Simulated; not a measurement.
# NiSbDy, PBE: a self-consistent calculation at fixed positions

Program: an electronic-structure code (development build), plane waves with its own PAW datasets. The cell matches entry 1524279 of the Crystallography Open Database, at 0.999 times its volume per atom.

## Input

Lengths are in Å, energies in eV and positions fractional. Keys for the starting density, mixing and convergence are left out.

```yaml
crystal:
  lattice:
    - [0.0, 3.153286, 3.153286]
    - [3.153286, 0.0, 3.153286]
    - [3.153286, 3.153286, 0.0]
  atoms:
    - { symbol: Ni, position: [0.25, 0.25, 0.25] }
    - { symbol: Sb, position: [0.0, 0.0, 0.0] }
    - { symbol: Dy, position: [0.5, 0.5, 0.5] }
kpoints:
  mp_grid: { grid: [5, 5, 5], shift: [0.0, 0.0, 0.0] }
magnetization:
  spin_polarized: false
scf:
  occupations: { method: fermi_dirac }
  lower_state_search: "off"
hamiltonian:
  pseudopotentials: { kind: paw }
  xc: pbe
basis:
  ecutwfc: 420
```

## Result

- Free energy: -22928.2592 eV per cell, -7642.7531 eV per atom (its zero depends on the PAW datasets)
- Energy extrapolated to zero smearing: -22927.8610 eV per cell
- Valence electrons: 53
- k-points at the start of the run: 10
- Spin: not polarised

Electrons near each atom are the smooth valence density's integral over a sphere (radii in Å: Ni 1.38, Sb 1.40, Dy 1.40). The spheres may overlap, only waves up to 11 Å⁻¹ are summed, and the values aren't ionic charges.

| Atom | Electrons |
|---|---|
| Ni 1 | 17.77 |
| Sb 2 | 13.30 |
| Dy 3 | 18.05 |

Long-wave Fourier components of the smooth valence density, as its integral over the cell times exp(-iG·r), in electrons:

| h k l | d, Å | Re | Im |
|---|---|---|---|
| 1 1 1 | 3.641 | -4.04 | 14.8 |
| 0 0 1 | 3.641 | -4.04 | -14.8 |
| 0 1 0 | 3.641 | -4.04 | -14.8 |
| 1 0 0 | 3.641 | -4.04 | -14.8 |
| 0 1 1 | 3.153 | 8.39 | 0.00 |
| 1 0 1 | 3.153 | 8.39 | 0.00 |
| 1 1 0 | 3.153 | 8.39 | 0.00 |
| 1 1 2 | 2.230 | 27.8 | 0.00 |
| 1 2 1 | 2.230 | 27.8 | 0.00 |
| 1 -1 0 | 2.230 | 27.8 | 0.00 |
| 2 1 1 | 2.230 | 27.8 | 0.00 |
| 0 1 -1 | 2.230 | 27.8 | 0.00 |
| 1 0 -1 | 2.230 | 27.8 | 0.00 |
| 1 2 0 | 1.901 | -2.64 | 9.95 |

This state isn't known to be the ground state.
